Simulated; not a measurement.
# Sc6Bi6, PBE with spin-orbit coupling: a self-consistent calculation at fixed positions

Program: an electronic-structure code (development build), plane waves with its own PAW datasets. The cell is a known structure type with other elements put in, at an estimated volume. It was generated, and needn't be a real material.

## Input

Lengths are in Å, energies in eV and positions fractional. Keys for the starting density, mixing and convergence are left out.

```yaml
crystal:
  lattice:
    - [3.907714, 0.0, 0.0]
    - [1.953857, -5.45439, 0.0]
    - [0.0, 0.0, -14.50959]
  atoms:
    - { symbol: Sc, position: [0.07187, 0.85626, 0.8904] }
    - { symbol: Sc, position: [0.92813, 0.14374, 0.3904] }
    - { symbol: Sc, position: [0.92813, 0.14374, 0.1096] }
    - { symbol: Sc, position: [0.07187, 0.85626, 0.6096] }
    - { symbol: Sc, position: [0.3912, 0.2176, 0.75] }
    - { symbol: Sc, position: [0.6088, 0.7824, 0.25] }
    - { symbol: Bi, position: [0.67745, 0.6451, 0.75] }
    - { symbol: Bi, position: [0.32255, 0.3549, 0.25] }
    - { symbol: Bi, position: [0.64055, 0.7189, 0.45059] }
    - { symbol: Bi, position: [0.35945, 0.2811, 0.95059] }
    - { symbol: Bi, position: [0.35945, 0.2811, 0.54941] }
    - { symbol: Bi, position: [0.64055, 0.7189, 0.04941] }
kpoints:
  mp_grid: { grid: [5, 4, 2], shift: [0.5, 0.5, 0.0] }
magnetization:
  noncollinear: true
  spin_orbit: true
scf:
  occupations: { method: fermi_dirac }
hamiltonian:
  pseudopotentials: { kind: paw_fr }
  xc: pbe
basis:
  ecutwfc: 420
```

## Result

- Free energy: -87451.8595 eV per cell, -7287.6550 eV per atom (its zero depends on the PAW datasets)
- Energy extrapolated to zero smearing: -87451.6777 eV per cell
- Valence electrons: 156
- k-points at the start of the run: 20
- Spin: spinor wavefunctions, with every site's spin moment under 0.01 μB

Electrons near each atom are the smooth valence density's integral over a sphere (radii in Å: Sc 1.40, Bi 1.40). The spheres may overlap, only waves up to 11 Å⁻¹ are summed, and the values aren't ionic charges.

| Atom | Electrons |
|---|---|
| Sc 1 | 9.46 |
| Sc 2 | 9.46 |
| Sc 3 | 9.46 |
| Sc 4 | 9.46 |
| Sc 5 | 9.48 |
| Sc 6 | 9.48 |
| Bi 7 | 13.07 |
| Bi 8 | 13.07 |
| Bi 9 | 13.02 |
| Bi 10 | 13.02 |
| Bi 11 | 13.02 |
| Bi 12 | 13.02 |

Long-wave Fourier components of the smooth valence density, as the integral over the cell of the density times exp(-iG·r), in electrons:

| h k l | d, Å | Re | Im |
|---|---|---|---|
| 0 0 2 | 7.255 | 4.56 | 0.00 |
| 0 1 0 | 5.454 | 1.65 | 0.00 |
| 0 1 1 | 5.106 | -4.84 | 0.00 |
| 0 1 -1 | 5.106 | 4.84 | 0.00 |
| 0 1 2 | 4.360 | 6.99 | 0.00 |
| 0 1 -2 | 4.360 | 6.99 | 0.00 |
| 1 0 0 | 3.679 | -17.9 | 0.00 |
| 1 1 0 | 3.679 | -17.9 | 0.00 |
| 0 0 4 | 3.627 | 18.9 | 0.00 |
| 0 1 3 | 3.619 | 10.7 | 0.00 |
| 0 1 -3 | 3.619 | -10.7 | 0.00 |
| 1 0 1 | 3.566 | 8.99 | 0.00 |
| 1 0 -1 | 3.566 | -8.99 | 0.00 |
| 1 1 1 | 3.566 | -8.98 | 0.00 |

This state isn't known to be the ground state.
